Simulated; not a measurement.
# Sn2Cd2S7Li4, PBE: a self-consistent calculation at fixed positions

Program: an electronic-structure code (development build), plane waves with its own PAW datasets. The cell is a crystal's, with a point defect. It was generated, and needn't be a real material.

## Input

Lengths are in Å, energies in eV and positions fractional. Keys for the starting density, mixing and convergence are left out.

```yaml
crystal:
  lattice:
    - [7.935002, -0.008702, -0.001594]
    - [-0.007623, 6.960407, -0.009404]
    - [-0.0013, -0.008756, 6.458769]
  atoms:
    - { symbol: Sn, position: [0.495448, 0.153847, 0.818851] }
    - { symbol: Sn, position: [0.000795, 0.835051, 0.285478] }
    - { symbol: Cd, position: [0.505764, 0.855967, 0.312583] }
    - { symbol: Cd, position: [0.027697, 0.147492, 0.78134] }
    - { symbol: S, position: [0.490563, 0.181996, 0.15352] }
    - { symbol: S, position: [0.990546, 0.810516, 0.685653] }
    - { symbol: S, position: [0.990103, 0.153082, 0.19962] }
    - { symbol: S, position: [0.254538, 0.337994, 0.666901] }
    - { symbol: S, position: [0.250118, 0.662604, 0.174426] }
    - { symbol: S, position: [0.746615, 0.328515, 0.681547] }
    - { symbol: S, position: [0.762472, 0.657433, 0.188624] }
    - { symbol: Li, position: [0.250445, 0.330993, 0.288911] }
    - { symbol: Li, position: [0.268003, 0.656492, 0.795507] }
    - { symbol: Li, position: [0.74632, 0.324096, 0.310131] }
    - { symbol: Li, position: [0.736168, 0.675669, 0.81812] }
kpoints:
  mp_grid: { grid: [3, 3, 3], shift: [0.0, 0.5, 0.5] }
magnetization:
  spin_polarized: false
scf:
  occupations: { method: fermi_dirac }
  lower_state_search: "off"
hamiltonian:
  pseudopotentials: { kind: paw }
  xc: pbe
basis:
  ecutwfc: 420
```

## Result

- Free energy: -35701.0956 eV per cell, -2380.0730 eV per atom (its zero depends on the PAW datasets)
- Energy extrapolated to zero smearing: -35701.0940 eV per cell
- Valence electrons: 122
- k-points at the start of the run: 14
- Spin: not polarised

Electrons near each atom are the smooth valence density's integral over a sphere (radii in Å: Sn 1.40, Cd 1.40, S 1.32, Li 1.40). The spheres may overlap, only waves up to 11 Å⁻¹ are summed, and the values aren't ionic charges.

| Atom | Electrons |
|---|---|
| Sn 1 | 12.43 |
| Sn 2 | 12.41 |
| Cd 3 | 18.65 |
| Cd 4 | 18.82 |
| S 5 | 5.58 |
| S 6 | 5.33 |
| S 7 | 5.42 |
| S 8 | 5.42 |
| S 9 | 5.34 |
| S 10 | 5.32 |
| S 11 | 5.39 |
| Li 12 | 2.90 |
| Li 13 | 2.68 |
| Li 14 | 2.88 |
| Li 15 | 2.69 |

Long-wave Fourier components of the smooth valence density, as its integral over the cell times exp(-iG·r), in electrons:

| h k l | d, Å | Re | Im |
|---|---|---|---|
| 1 0 0 | 7.935 | 4.69 | -2.62 |
| 0 1 0 | 6.960 | 26.8 | -4.53 |
| 0 0 1 | 6.459 | 1.19 | -4.21 |
| 1 -1 0 | 5.238 | 4.61 | 2.13 |
| 1 1 0 | 5.227 | -1.77 | -4.18 |
| 1 0 -1 | 5.010 | -3.54 | -15.1 |
| 1 0 1 | 5.008 | 3.29 | 12.9 |
| 0 1 -1 | 4.741 | -37.3 | -7.64 |
| 0 1 1 | 4.728 | 38.3 | -10.7 |
| 1 -1 1 | 4.072 | 4.57 | 6.75 |
| 1 1 -1 | 4.068 | 0.60 | -4.32 |
| 1 -1 -1 | 4.065 | -1.55 | -14.7 |
| 1 1 1 | 4.059 | 1.04 | 9.65 |
| 2 0 0 | 3.967 | 37.4 | -3.90 |

This state isn't known to be the ground state.
